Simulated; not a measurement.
# ZrSnPdNi4W, r2SCAN: a self-consistent calculation at fixed positions

Program: an electronic-structure code (development build), plane waves with its own PAW datasets. The cell is a stack of two films. It was generated, and needn't be a real material.

## Input

Lengths are in Å, energies in eV and positions fractional. Keys for the starting density, mixing and convergence are left out.

```yaml
crystal:
  lattice:
    - [3.938411, 0.001572, -0.004796]
    - [1.970758, 3.875612, 0.003686]
    - [-0.010385, 0.013341, 8.467953]
  atoms:
    - { symbol: Zr, position: [0.269291, 0.967819, 0.120053] }
    - { symbol: Sn, position: [0.611581, 0.289714, 0.238508] }
    - { symbol: Pd, position: [0.947533, 0.618906, 0.345101] }
    - { symbol: Ni, position: [0.967782, 0.574323, 0.892382] }
    - { symbol: Ni, position: [0.191413, 0.157544, 0.550982] }
    - { symbol: Ni, position: [0.276858, 0.961283, 0.817222] }
    - { symbol: Ni, position: [0.579829, 0.363102, 0.725269] }
    - { symbol: W, position: [0.870893, 0.755919, 0.639215] }
kpoints:
  mp_grid: { grid: [5, 5, 2], shift: [0.0, 0.5, 0.0] }
magnetization:
  spin_polarized: false
scf:
  occupations: { method: gaussian, width: 0.0187 }
  lower_state_search: "off"
hamiltonian:
  pseudopotentials: { kind: paw }
  xc: r2scan
basis:
  ecutwfc: 500
```

## Result

- Free energy: -50994.7682 eV per cell, -6374.3460 eV per atom (its zero depends on the PAW datasets)
- Energy extrapolated to zero smearing: -50994.7676 eV per cell
- Valence electrons: 130
- k-points at the start of the run: 26
- Spin: not polarised

Electrons near each atom are the smooth valence density's integral over a sphere (radii in Å: Zr 1.40, Sn 1.40, Pd 1.40, Ni 1.38, W 1.40). The spheres may overlap, only waves up to 11 Å⁻¹ are summed, and the values aren't ionic charges.

| Atom | Electrons |
|---|---|
| Zr 1 | 10.23 |
| Sn 2 | 12.85 |
| Pd 3 | 17.60 |
| Ni 4 | 17.83 |
| Ni 5 | 17.83 |
| Ni 6 | 17.97 |
| Ni 7 | 17.92 |
| W 8 | 12.62 |

Long-wave Fourier components of the smooth valence density, as its integral over the cell times exp(-iG·r), in electrons:

| h k l | d, Å | Re | Im |
|---|---|---|---|
| 0 0 1 | 8.468 | -7.43 | 24.7 |
| 0 0 2 | 4.234 | -26.1 | 6.73 |
| 0 1 0 | 3.875 | -5.14 | -3.09 |
| 0 1 1 | 3.528 | -0.25 | 13.4 |
| 0 1 -1 | 3.519 | -0.61 | 6.17 |
| 1 1 0 | 3.512 | -17.6 | -7.61 |
| 1 0 0 | 3.510 | 14.5 | -8.53 |
| 1 0 -1 | 3.247 | -12.7 | 0.30 |
| 1 1 -1 | 3.245 | -3.35 | -4.03 |
| 1 1 1 | 3.243 | 16.1 | -2.89 |
| 1 0 1 | 3.238 | 4.30 | -4.60 |
| 0 1 2 | 2.863 | -10.2 | -13.3 |
| 0 1 -2 | 2.854 | 26.5 | 20.1 |
| 0 0 3 | 2.823 | -8.61 | 11.3 |

This state isn't known to be the ground state.
